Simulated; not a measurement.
# O3Sn2K2, r2SCAN: a self-consistent calculation at fixed positions

Program: an electronic-structure code (development build), plane waves with its own PAW datasets. The cell matches entry 1527186 of the Crystallography Open Database, at 1.016 times its volume per atom.

## Input

Lengths are in Å, energies in eV and positions fractional. Keys for the starting density, mixing and convergence are left out.

```yaml
crystal:
  lattice:
    - [3.016285, 1.741453, 4.800793]
    - [-3.016285, 1.741453, 4.800793]
    - [0.0, -3.482907, 4.800793]
  atoms:
    - { symbol: O, position: [0.0, 0.0, 0.5] }
    - { symbol: O, position: [0.5, 0.0, 0.0] }
    - { symbol: O, position: [0.0, 0.5, 0.0] }
    - { symbol: Sn, position: [0.24013, 0.24013, 0.24013] }
    - { symbol: Sn, position: [0.75987, 0.75987, 0.75987] }
    - { symbol: K, position: [0.0, 0.0, 0.0] }
    - { symbol: K, position: [0.5, 0.5, 0.5] }
kpoints:
  mp_grid: { grid: [4, 4, 4], shift: [0.5, 0.5, 0.5] }
magnetization:
  spin_polarized: false
scf:
  occupations: { method: fermi_dirac }
  lower_state_search: "off"
hamiltonian:
  pseudopotentials: { kind: paw }
  xc: r2scan
basis:
  ecutwfc: 500
```

## Result

- Free energy: -16871.2777 eV per cell, -2410.1825 eV per atom (its zero depends on the PAW datasets)
- Energy extrapolated to zero smearing: -16871.2776 eV per cell
- Valence electrons: 64
- k-points at the start of the run: 10
- Spin: not polarised

Electrons near each atom are the smooth valence density's integral over a sphere (radii in Å: O 0.95, Sn 1.40, K 1.40). The spheres may overlap, only waves up to 11 Å⁻¹ are summed, and the values aren't ionic charges.

| Atom | Electrons |
|---|---|
| O 1 | 5.73 |
| O 2 | 5.73 |
| O 3 | 5.73 |
| Sn 4 | 12.48 |
| Sn 5 | 12.48 |
| K 6 | 7.84 |
| K 7 | 7.83 |

Long-wave Fourier components of the smooth valence density, as its integral over the cell times exp(-iG·r), in electrons:

| h k l | d, Å | Re | Im |
|---|---|---|---|
| 0 0 1 | 4.911 | 6.83 | 0.00 |
| 1 0 0 | 4.911 | 6.83 | 0.00 |
| 0 1 0 | 4.911 | 6.83 | 0.00 |
| 1 1 1 | 4.801 | -20.4 | 0.00 |
| 1 0 1 | 4.229 | -12.8 | 0.00 |
| 0 1 1 | 4.229 | -12.8 | 0.00 |
| 1 1 0 | 4.229 | -12.8 | 0.00 |
| 0 1 -1 | 3.016 | 21.9 | 0.00 |
| 1 0 -1 | 3.016 | 21.9 | 0.00 |
| 1 -1 0 | 3.016 | 21.9 | 0.00 |
| 1 1 2 | 2.965 | 20.9 | 0.00 |
| 2 1 1 | 2.965 | 20.9 | 0.00 |
| 1 2 1 | 2.965 | 20.9 | 0.00 |
| 1 1 -1 | 2.570 | -11.4 | 0.00 |

This state isn't known to be the ground state.
